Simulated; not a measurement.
# LuInNi4, a composed functional: a self-consistent calculation at fixed positions

Program: an electronic-structure code (development build), plane waves with its own PAW datasets. The cell is a known structure type with other elements put in, then strained and with its atoms displaced. It was generated, and needn't be a real material.

## Input

Lengths are in Å, energies in eV and positions fractional. Keys for the starting density, mixing and convergence are left out.

```yaml
crystal:
  lattice:
    - [0.021155, 3.338953, 3.477707]
    - [3.382104, -0.036614, 3.535476]
    - [3.356138, 3.370755, -0.010648]
  atoms:
    - { symbol: Lu, position: [0.71046, 0.709372, 0.830072] }
    - { symbol: In, position: [0.982179, 0.986159, 0.013629] }
    - { symbol: Ni, position: [0.452779, 0.325767, 0.385693] }
    - { symbol: Ni, position: [0.944202, 0.36408, 0.387768] }
    - { symbol: Ni, position: [0.411649, 0.391371, 0.835721] }
    - { symbol: Ni, position: [0.377803, 0.841068, 0.367724] }
kpoints:
  mp_grid: { grid: [5, 5, 5], shift: [0.5, 0.0, 0.5] }
magnetization:
  spin_polarized: false
scf:
  occupations: { method: fermi_dirac }
  lower_state_search: "off"
hamiltonian:
  pseudopotentials: { kind: paw }
  xc:
    exchange: { pbe: { weight: 1.0, kappa: 1.256, mu: 0.1239 } }
    correlation: pbesol
basis:
  ecutwfc: 420
```

## Result

- Free energy: -43370.0427 eV per cell, -7228.3405 eV per atom (its zero depends on the PAW datasets)
- Energy extrapolated to zero smearing: -43369.9653 eV per cell
- Valence electrons: 110
- k-points at the start of the run: 63
- Spin: not polarised

Electrons near each atom are the smooth valence density's integral over a sphere (radii in Å: Lu 1.40, In 1.40, Ni 1.38). The spheres may overlap, only waves up to 11 Å⁻¹ are summed, and the values aren't ionic charges.

| Atom | Electrons |
|---|---|
| Lu 1 | 23.33 |
| In 2 | 11.79 |
| Ni 3 | 18.15 |
| Ni 4 | 18.01 |
| Ni 5 | 18.11 |
| Ni 6 | 18.09 |

Long-wave Fourier components of the smooth valence density, as its integral over the cell times exp(-iG·r), in electrons:

| h k l | d, Å | Re | Im |
|---|---|---|---|
| 0 1 0 | 3.986 | -16.3 | -1.85 |
| 0 0 1 | 3.946 | -6.71 | -1.55 |
| 1 1 1 | 3.930 | -10.8 | 2.09 |
| 1 0 0 | 3.899 | -19.8 | 2.38 |
| 1 1 0 | 3.511 | -2.99 | -7.18 |
| 1 0 1 | 3.373 | -9.12 | 4.54 |
| 0 1 1 | 3.358 | -6.99 | 4.73 |
| 0 1 -1 | 2.457 | 16.9 | 19.8 |
| 1 2 1 | 2.444 | 20.6 | -7.86 |
| 1 0 -1 | 2.410 | 17.7 | 15.3 |
| 2 1 1 | 2.409 | 26.8 | 21.3 |
| 1 -1 0 | 2.381 | 18.7 | -1.51 |
| 1 1 2 | 2.378 | 17.4 | -7.71 |
| 1 2 0 | 2.121 | 31.5 | -19.5 |

This state isn't known to be the ground state.
